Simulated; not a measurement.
# F6K2Rh, a composed functional: a self-consistent calculation at fixed positions

Program: an electronic-structure code (development build), plane waves with its own PAW datasets. The cell is a crystal's, with a point defect. It was generated, and needn't be a real material.

## Input

Lengths are in Å, energies in eV and positions fractional. Keys for the starting density, mixing and convergence are left out.

```yaml
crystal:
  lattice:
    - [5.822291, -0.018427, -0.005404]
    - [-2.927103, 5.071919, 0.022328]
    - [-0.004341, 0.018207, 4.693077]
  atoms:
    - { symbol: F, position: [0.168424, 0.829122, 0.223272] }
    - { symbol: F, position: [0.152187, 0.330801, 0.227607] }
    - { symbol: F, position: [0.677174, 0.825611, 0.241735] }
    - { symbol: F, position: [0.841447, 0.17418, 0.758816] }
    - { symbol: F, position: [0.324346, 0.163035, 0.761611] }
    - { symbol: F, position: [0.829323, 0.686952, 0.766364] }
    - { symbol: K, position: [0.336159, 0.663681, 0.711451] }
    - { symbol: K, position: [0.675495, 0.33638, 0.297112] }
    - { symbol: Rh, position: [0.999787, 0.993896, 0.995985] }
kpoints:
  mp_grid: { grid: [4, 4, 4], shift: [0.0, 0.0, 0.0] }
magnetization:
  spin_polarized: false
scf:
  occupations: { method: cold, width: 0.0389 }
  lower_state_search: "off"
hamiltonian:
  pseudopotentials: { kind: paw }
  xc:
    exchange: { pbe: { weight: 1.0, kappa: 0.652, mu: 0.1021 } }
    correlation: lda
basis:
  ecutwfc: 420
```

## Result

- Free energy: -14253.9599 eV per cell, -1583.7733 eV per atom (its zero depends on the PAW datasets)
- Energy extrapolated to zero smearing: -14253.9608 eV per cell
- Valence electrons: 77
- k-points at the start of the run: 36
- Spin: not polarised

Electrons near each atom are the smooth valence density's integral over a sphere (radii in Å: F 0.96, K 1.40, Rh 1.40). The spheres may overlap, only waves up to 11 Å⁻¹ are summed, and the values aren't ionic charges.

| Atom | Electrons |
|---|---|
| F 1 | 6.65 |
| F 2 | 6.64 |
| F 3 | 6.65 |
| F 4 | 6.64 |
| F 5 | 6.66 |
| F 6 | 6.69 |
| K 7 | 7.81 |
| K 8 | 7.81 |
| Rh 9 | 16.50 |

Long-wave Fourier components of the smooth valence density, as its integral over the cell times exp(-iG·r), in electrons:

| h k l | d, Å | Re | Im |
|---|---|---|---|
| 0 1 0 | 5.062 | 13.4 | 0.98 |
| 1 -1 0 | 5.061 | 14.3 | 0.42 |
| 1 0 0 | 5.034 | 14.8 | 0.47 |
| 0 0 1 | 4.693 | 13.6 | 0.51 |
| 0 1 1 | 3.455 | 14.0 | 2.13 |
| 1 -1 -1 | 3.451 | 13.4 | -2.09 |
| 1 0 1 | 3.436 | 14.2 | -1.49 |
| 1 -1 1 | 3.432 | 13.3 | 0.85 |
| 1 0 -1 | 3.429 | 13.7 | -0.76 |
| 0 1 -1 | 3.428 | 12.6 | -0.11 |
| 1 -2 0 | 2.928 | 9.40 | -3.66 |
| 1 1 0 | 2.912 | 9.25 | -0.76 |
| 2 -1 0 | 2.911 | 9.13 | 1.79 |
| 0 2 0 | 2.531 | -11.7 | 1.13 |

This state isn't known to be the ground state.
